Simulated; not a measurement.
# ZnNiCu2, HSE06: a self-consistent calculation at fixed positions

Program: an electronic-structure code (development build), plane waves with its own PAW datasets. The cell is strained, with displaced atoms. It was generated, and needn't be a real material.

## Input

Lengths are in Å, energies in eV and positions fractional. Keys for the starting density, mixing and convergence are left out.

```yaml
crystal:
  lattice:
    - [3.680288, -0.008692, 0.011016]
    - [-0.008692, 3.730525, -0.000446]
    - [0.011016, -0.000446, 3.685967]
  atoms:
    - { symbol: Zn, position: [0.50477, 0.524371, 0.013512] }
    - { symbol: Ni, position: [0.987647, 0.041777, 0.078491], spin: 2.0 }
    - { symbol: Cu, position: [0.99523, 0.479645, 0.521877], spin: 1.0 }
    - { symbol: Cu, position: [0.481073, 0.983075, 0.518009], spin: 1.0 }
kpoints:
  mp_grid: { grid: [5, 5, 5], shift: [0, 0, 0] }
magnetization:
  spin_polarized: true
scf:
  occupations: { method: fermi_dirac }
hamiltonian:
  pseudopotentials: { kind: paw }
  xc: hse06
basis:
  ecutwfc: 420
```

## Result

- Free energy: -22404.9789 eV per cell, -5601.2447 eV per atom (its zero depends on the PAW datasets)
- Energy extrapolated to zero smearing: -22404.9595 eV per cell
- Valence electrons: 68
- k-points at the start of the run: 63
- Spin: collinear, with every site's spin moment under 0.01 μB

Electrons near each atom are the smooth valence density's integral over a sphere (radii in Å: Zn 1.40, Ni 1.38, Cu 1.40). The spheres may overlap, only waves up to 11 Å⁻¹ are summed, and the values aren't ionic charges.

| Atom | Electrons |
|---|---|
| Zn 1 | 11.49 |
| Ni 2 | 17.77 |
| Cu 3 | 18.77 |
| Cu 4 | 18.72 |

Long-wave Fourier components of the smooth valence density, as the integral over the cell of the density times exp(-iG·r), in electrons:

| h k l | d, Å | Re | Im |
|---|---|---|---|
| 0 1 0 | 3.731 | 5.25 | -2.80 |
| 0 0 1 | 3.686 | -8.98 | -3.91 |
| 1 0 0 | 3.680 | 5.66 | 0.04 |
| 1 -1 0 | 2.626 | -7.54 | 6.40 |
| 0 1 -1 | 2.622 | 4.46 | 4.05 |
| 0 1 1 | 2.622 | 1.66 | -6.95 |
| 1 1 0 | 2.614 | -6.63 | -8.97 |
| 1 0 1 | 2.612 | 3.96 | -2.70 |
| 1 0 -1 | 2.597 | 2.73 | 7.29 |
| 1 -1 1 | 2.143 | 41.4 | -5.44 |
| 1 1 1 | 2.136 | 39.0 | -7.15 |
| 1 -1 -1 | 2.134 | 37.9 | 11.6 |
| 1 1 -1 | 2.128 | 39.9 | 10.1 |
| 0 2 0 | 1.865 | 35.3 | -1.79 |

This state isn't known to be the ground state.
